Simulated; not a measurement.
# SrCl2, PBE: a self-consistent calculation at fixed positions

Program: an electronic-structure code (development build), plane waves with its own PAW datasets. The cell is strained, with displaced atoms. It was generated, and needn't be a real material.

## Input

Lengths are in Å, energies in eV and positions fractional. Keys for the starting density, mixing and convergence are left out.

```yaml
crystal:
  lattice:
    - [-0.042952, 3.441049, 3.599534]
    - [3.418091, 0.097705, 3.458877]
    - [3.539399, 3.4217, -0.023604]
  atoms:
    - { symbol: Sr, position: [0.919335, 0.025249, 0.058699] }
    - { symbol: Cl, position: [0.278185, 0.275769, 0.250854] }
    - { symbol: Cl, position: [0.838178, 0.692467, 0.724765] }
kpoints:
  mp_grid: { grid: [5, 5, 5], shift: [0.0, 0.5, 0.0] }
magnetization:
  spin_polarized: false
scf:
  occupations: { method: fermi_dirac }
  lower_state_search: "off"
hamiltonian:
  pseudopotentials: { kind: paw }
  xc: pbe
basis:
  ecutwfc: 420
```

## Result

- Free energy: -5710.0994 eV per cell, -1903.3665 eV per atom (its zero depends on the PAW datasets)
- Energy extrapolated to zero smearing: -5710.0994 eV per cell
- Valence electrons: 24
- k-points at the start of the run: 63
- Spin: not polarised

Electrons near each atom are the smooth valence density's integral over a sphere (radii in Å: Sr 1.40, Cl 1.28). The spheres may overlap, only waves up to 11 Å⁻¹ are summed, and the values aren't ionic charges.

| Atom | Electrons |
|---|---|
| Sr 1 | 8.08 |
| Cl 2 | 6.30 |
| Cl 3 | 6.31 |

Long-wave Fourier components of the smooth valence density, as its integral over the cell times exp(-iG·r), in electrons:

| h k l | d, Å | Re | Im |
|---|---|---|---|
| 1 0 0 | 4.083 | 7.13 | 2.33 |
| 0 0 1 | 4.054 | 4.96 | -2.27 |
| 1 1 1 | 4.024 | 7.65 | -0.42 |
| 0 1 0 | 3.872 | 3.42 | -1.18 |
| 1 1 0 | 3.537 | -3.24 | 4.22 |
| 0 1 1 | 3.497 | -3.30 | -4.24 |
| 1 0 1 | 3.380 | -2.70 | 3.11 |
| 1 0 -1 | 2.547 | 7.10 | 0.66 |
| 2 1 1 | 2.487 | 7.57 | -1.00 |
| 1 1 2 | 2.460 | 8.14 | -1.89 |
| 1 2 1 | 2.430 | 7.83 | -1.00 |
| 0 1 -1 | 2.402 | 7.95 | 0.81 |
| 1 -1 0 | 2.402 | 6.48 | 0.17 |
| 2 1 0 | 2.166 | 1.56 | 2.31 |

This state isn't known to be the ground state.
